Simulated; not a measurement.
# V2Cu2Li2O8, a composed functional: a self-consistent calculation at fixed positions

Program: an electronic-structure code (development build), plane waves with its own PAW datasets. The cell is a slab in vacuum. It was generated, and needn't be a real material.

## Input

Lengths are in Å, energies in eV and positions fractional. Keys for the starting density, mixing and convergence are left out.

```yaml
crystal:
  lattice:
    - [5.833773, 0.0, 0.0]
    - [2.633524, -4.882376, 0.0]
    - [0.0, 0.0, 12.568414]
  atoms:
    - { symbol: V, position: [0.848568, 0.363528, 0.027781] }
    - { symbol: V, position: [0.839574, 0.362266, 0.299616] }
    - { symbol: Cu, position: [0.833278, 0.879376, 0.152552] }
    - { symbol: Cu, position: [0.136333, 0.710569, 0.352618] }
    - { symbol: Li, position: [0.338662, 0.874346, 0.165894] }
    - { symbol: Li, position: [0.340981, 0.364676, 0.162417] }
    - { symbol: O, position: [0.45505, 0.056978, 0.283624] }
    - { symbol: O, position: [0.149762, 0.214532, 0.074692] }
    - { symbol: O, position: [0.178656, 0.699192, 0.055077] }
    - { symbol: O, position: [0.516985, 0.535125, 0.248236] }
    - { symbol: O, position: [0.001533, 0.022276, 0.256107] }
    - { symbol: O, position: [0.009482, 0.571972, 0.259593] }
    - { symbol: O, position: [0.677655, 0.191904, 0.062875] }
    - { symbol: O, position: [0.708277, 0.719693, 0.067152] }
kpoints:
  mp_grid: { grid: [4, 4, 1], shift: [0.0, 0.5, 0.0] }
magnetization:
  spin_polarized: false
scf:
  occupations: { method: gaussian, width: 0.0176 }
  lower_state_search: "off"
hamiltonian:
  pseudopotentials: { kind: paw }
  xc: { exchange: r2scan, correlation: pbesol }
basis:
  ecutwfc: 500
```

## Result

- Free energy: -24075.7751 eV per cell, -1719.6982 eV per atom (its zero depends on the PAW datasets)
- Energy extrapolated to zero smearing: -24075.7734 eV per cell
- Valence electrons: 118
- k-points at the start of the run: 8
- Spin: not polarised

Electrons near each atom are the smooth valence density's integral over a sphere (radii in Å: V 1.40, Cu 1.40, Li 1.40, O 0.95). The spheres may overlap, only waves up to 11 Å⁻¹ are summed, and the values aren't ionic charges.

| Atom | Electrons |
|---|---|
| V 1 | 13.71 |
| V 2 | 13.05 |
| Cu 3 | 19.33 |
| Cu 4 | 18.86 |
| Li 5 | 3.45 |
| Li 6 | 3.42 |
| O 7 | 5.40 |
| O 8 | 5.72 |
| O 9 | 5.42 |
| O 10 | 5.65 |
| O 11 | 5.77 |
| O 12 | 5.76 |
| O 13 | 5.72 |
| O 14 | 5.72 |

Long-wave Fourier components of the smooth valence density, as its integral over the cell times exp(-iG·r), in electrons:

| h k l | d, Å | Re | Im |
|---|---|---|---|
| 0 0 1 | 12.568 | 31.1 | -82.3 |
| 0 0 2 | 6.284 | -18.6 | -14.7 |
| 1 0 0 | 5.135 | 30.6 | 14.6 |
| 0 1 0 | 4.882 | -4.48 | 13.2 |
| 1 1 0 | 4.879 | 10.5 | 12.2 |
| 1 0 1 | 4.753 | 10.6 | -0.35 |
| 1 0 -1 | 4.753 | -3.97 | 41.1 |
| 0 1 1 | 4.551 | 17.9 | -7.27 |
| 0 1 -1 | 4.551 | -9.70 | -7.92 |
| 1 1 1 | 4.548 | 7.77 | -11.6 |
| 1 1 -1 | 4.548 | -19.0 | 2.79 |
| 0 0 3 | 4.189 | 23.6 | -9.05 |
| 1 0 2 | 3.976 | 17.8 | 5.95 |
| 1 0 -2 | 3.976 | -23.8 | -0.64 |

This state isn't known to be the ground state.
